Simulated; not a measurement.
# Sb3SnB, r2SCAN: a self-consistent calculation at fixed positions

Program: an electronic-structure code (development build), plane waves with its own PAW datasets. The cell is a known structure type with other elements put in, at an estimated volume. It was generated, and needn't be a real material.

## Input

Lengths are in Å, energies in eV and positions fractional. Keys for the starting density, mixing and convergence are left out.

```yaml
crystal:
  lattice:
    - [4.925829, 0.0, 0.0]
    - [0.0, 4.925829, 0.0]
    - [0.0, 0.0, 4.925829]
  atoms:
    - { symbol: Sb, position: [0.0, 0.5, 0.5] }
    - { symbol: Sb, position: [0.5, 0.0, 0.5] }
    - { symbol: Sb, position: [0.5, 0.5, 0.0] }
    - { symbol: Sn, position: [0.0, 0.0, 0.0] }
    - { symbol: B, position: [0.5, 0.5, 0.5] }
kpoints:
  mp_grid: { grid: [4, 4, 4], shift: [0.5, 0.5, 0.5] }
magnetization:
  spin_polarized: false
scf:
  occupations: { method: fermi_dirac, width: 0.0152 }
  lower_state_search: "off"
hamiltonian:
  pseudopotentials: { kind: paw }
  xc: r2scan
basis:
  ecutwfc: 500
```

## Result

- Free energy: -25688.0409 eV per cell, -5137.6082 eV per atom (its zero depends on the PAW datasets)
- Energy extrapolated to zero smearing: -25688.0370 eV per cell
- Valence electrons: 62
- k-points at the start of the run: 4
- Spin: not polarised

Electrons near each atom are the smooth valence density's integral over a sphere (radii in Å: Sb 1.40, Sn 1.40, B 1.15). The spheres may overlap, only waves up to 11 Å⁻¹ are summed, and the values aren't ionic charges.

| Atom | Electrons |
|---|---|
| Sb 1 | 13.02 |
| Sb 2 | 13.02 |
| Sb 3 | 13.02 |
| Sn 4 | 12.02 |
| B 5 | 2.62 |

Long-wave Fourier components of the smooth valence density, as its integral over the cell times exp(-iG·r), in electrons:

| h k l | d, Å | Re | Im |
|---|---|---|---|
| 0 0 1 | 4.926 | -3.11 | 0.00 |
| 0 1 0 | 4.926 | -3.11 | 0.00 |
| 1 0 0 | 4.926 | -3.11 | 0.00 |
| 0 1 1 | 3.483 | 0.87 | 0.00 |
| 0 1 -1 | 3.483 | 0.87 | 0.00 |
| 1 0 1 | 3.483 | 0.87 | 0.00 |
| 1 0 -1 | 3.483 | 0.87 | 0.00 |
| 1 1 0 | 3.483 | 0.87 | 0.00 |
| 1 -1 0 | 3.483 | 0.87 | 0.00 |
| 1 1 1 | 2.844 | 31.8 | 0.00 |
| 1 1 -1 | 2.844 | 31.8 | 0.00 |
| 1 -1 1 | 2.844 | 31.8 | 0.00 |
| 1 -1 -1 | 2.844 | 31.8 | 0.00 |
| 0 0 2 | 2.463 | 29.7 | 0.00 |

This state isn't known to be the ground state.
